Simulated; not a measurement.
# Ni2DyAs2, PBEsol +U with spin-orbit coupling: a self-consistent calculation at fixed positions

Program: an electronic-structure code (development build), plane waves with its own PAW datasets. The cell is a known structure type with other elements put in, then strained and with its atoms displaced. It was generated, and needn't be a real material.

## Input

Lengths are in Å, energies in eV and positions fractional. Keys for the starting density, mixing and convergence are left out.

```yaml
crystal:
  lattice:
    - [0.004042, 4.056469, -0.006151]
    - [4.027082, 0.004042, 0.002179]
    - [2.012926, 2.037695, -4.921928]
  atoms:
    - { symbol: Ni, position: [0.768319, 0.254397, 0.498903] }
    - { symbol: Ni, position: [0.233376, 0.731085, 0.475232] }
    - { symbol: Dy, position: [0.009573, 0.998038, 0.973899] }
    - { symbol: As, position: [0.387096, 0.443623, 0.246103] }
    - { symbol: As, position: [0.597735, 0.675061, 0.74994] }
kpoints:
  mp_grid: { grid: [5, 5, 4], shift: [0.5, 0.5, 0.5] }
magnetization:
  noncollinear: true
  spin_orbit: true
scf:
  occupations: { method: cold, width: 0.0345 }
hamiltonian:
  pseudopotentials: { kind: paw_fr }
  xc: pbesol
  hubbard:
    projectors: all-electron-ortho-atomic
    sites: [{ species: Ni, l: d, u_eff: 5.48 }]
basis:
  ecutwfc: 420
```

## Result

- Free energy: -31740.4481 eV per cell, -6348.0896 eV per atom (its zero depends on the PAW datasets)
- Energy extrapolated to zero smearing: -31740.4447 eV per cell
- Valence electrons: 86
- k-points at the start of the run: 50
- Spin: spinor wavefunctions, with every site's spin moment under 0.01 μB

Electrons near each atom are the smooth valence density's integral over a sphere (radii in Å: Ni 1.38, Dy 1.40, As 1.40). The spheres may overlap, only waves up to 11 Å⁻¹ are summed, and the values aren't ionic charges.

| Atom | Electrons |
|---|---|
| Ni 1 | 18.00 |
| Ni 2 | 18.24 |
| Dy 3 | 17.88 |
| As 4 | 14.72 |
| As 5 | 14.43 |

Eigenvalues of the Hubbard occupation matrices (spin and orbital together):

- Ni 1 3d: 0.89 0.89 0.89 0.89 0.90 0.90 0.93 0.93 0.94 0.94
- Ni 2 3d: 0.88 0.88 0.90 0.90 0.90 0.90 0.93 0.93 0.95 0.95

Long-wave Fourier components of the smooth valence density, as its integral over the cell times exp(-iG·r), in electrons:

| h k l | d, Å | Re | Im |
|---|---|---|---|
| 0 0 1 | 4.920 | -15.7 | 0.06 |
| 1 0 1 | 3.754 | -5.26 | 0.22 |
| 1 0 0 | 3.746 | -0.19 | -1.75 |
| 0 1 0 | 3.728 | -3.53 | 6.30 |
| 0 1 1 | 3.726 | 4.33 | 8.53 |
| 1 1 1 | 2.861 | 4.56 | -7.67 |
| 1 -1 0 | 2.855 | 3.02 | 8.43 |
| 1 0 2 | 2.554 | 30.9 | 4.95 |
| 1 0 -1 | 2.547 | 20.7 | -2.01 |
| 0 1 -1 | 2.545 | 21.7 | -6.04 |
| 0 1 2 | 2.542 | 17.2 | -1.88 |
| 1 1 2 | 2.474 | 30.6 | 8.56 |
| 1 -1 1 | 2.473 | 34.4 | 1.29 |
| 1 1 0 | 2.472 | 38.0 | -0.51 |

A later search on this cell and these settings reached a state 551 meV per atom lower, so the state above isn't the ground state. An open f shell has many self-consistent states, and a run often ends in a higher one.
